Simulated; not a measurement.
# As2Cs2H4O8, r2SCAN: a self-consistent calculation at fixed positions

Program: an electronic-structure code (development build), plane waves with its own PAW datasets. The cell is strained, with displaced atoms. It was generated, and needn't be a real material.

## Input

Lengths are in Å, energies in eV and positions fractional. Keys for the starting density, mixing and convergence are left out.

```yaml
crystal:
  lattice:
    - [0.145104, 5.828073, 4.160916]
    - [-0.036009, -5.830499, 4.164339]
    - [5.636379, 0.095138, -4.08281]
  atoms:
    - { symbol: As, position: [0.997755, 0.001361, 0.001508] }
    - { symbol: As, position: [0.746783, 0.240606, 0.479621] }
    - { symbol: Cs, position: [0.47148, 0.482822, 0.980652] }
    - { symbol: Cs, position: [0.251865, 0.738245, 0.522711] }
    - { symbol: H, position: [0.011213, 0.65266, 0.935441] }
    - { symbol: H, position: [0.740999, 0.077542, 0.06211] }
    - { symbol: H, position: [0.838542, 0.970616, 0.569823] }
    - { symbol: H, position: [0.396205, 0.253333, 0.425826] }
    - { symbol: O, position: [0.201043, 0.252181, 0.208909] }
    - { symbol: O, position: [0.007772, 0.979825, 0.74034] }
    - { symbol: O, position: [0.729409, 0.275109, 0.259403] }
    - { symbol: O, position: [0.019463, 0.459993, 0.707029] }
    - { symbol: O, position: [0.006027, 0.768199, 0.02298] }
    - { symbol: O, position: [0.715524, 0.943309, 0.930221] }
    - { symbol: O, position: [0.731814, 0.976057, 0.433628] }
    - { symbol: O, position: [0.53556, 0.27959, 0.553413] }
kpoints:
  mp_grid: { grid: [3, 3, 3], shift: [0.0, 0.5, 0.0] }
magnetization:
  spin_polarized: false
scf:
  occupations: { method: fermi_dirac }
  lower_state_search: "off"
hamiltonian:
  pseudopotentials: { kind: paw }
  xc: r2scan
basis:
  ecutwfc: 500
```

## Result

- Free energy: -25713.8283 eV per cell, -1607.1143 eV per atom (its zero depends on the PAW datasets)
- Energy extrapolated to zero smearing: -25713.8283 eV per cell
- Valence electrons: 100
- k-points at the start of the run: 14
- Spin: not polarised

Electrons near each atom are the smooth valence density's integral over a sphere (radii in Å: As 1.40, Cs 1.40, H 0.66, O 0.95). The spheres may overlap, only waves up to 11 Å⁻¹ are summed, and the values aren't ionic charges.

| Atom | Electrons |
|---|---|
| As 1 | 16.31 |
| As 2 | 16.26 |
| Cs 3 | 6.68 |
| Cs 4 | 6.68 |
| H 5 | 1.38 |
| H 6 | 1.05 |
| H 7 | 0.95 |
| H 8 | 0.94 |
| O 9 | 5.84 |
| O 10 | 5.71 |
| O 11 | 5.85 |
| O 12 | 5.70 |
| O 13 | 6.05 |
| O 14 | 5.90 |
| O 15 | 5.87 |
| O 16 | 5.86 |

Long-wave Fourier components of the smooth valence density, as its integral over the cell times exp(-iG·r), in electrons:

| h k l | d, Å | Re | Im |
|---|---|---|---|
| 1 0 0 | 5.924 | 17.5 | 17.9 |
| 0 1 0 | 5.831 | 17.3 | -16.8 |
| 1 -1 0 | 5.827 | 1.58 | 3.06 |
| 0 1 -1 | 5.813 | 19.8 | 17.7 |
| 1 0 -1 | 5.716 | 13.2 | -17.3 |
| 0 0 1 | 5.687 | -0.45 | 1.16 |
| 1 1 -1 | 4.162 | -0.86 | 0.59 |
| 1 -1 1 | 4.137 | 34.8 | 1.59 |
| 1 -1 -1 | 4.006 | 34.1 | -2.52 |
| 1 1 0 | 3.403 | 26.9 | 20.3 |
| 2 -1 0 | 3.400 | 2.50 | -15.4 |
| 0 2 -1 | 3.389 | 27.5 | -17.1 |
| 2 0 -1 | 3.385 | 28.1 | -18.9 |
| 1 -2 1 | 3.381 | -2.02 | 18.0 |

This state isn't known to be the ground state.
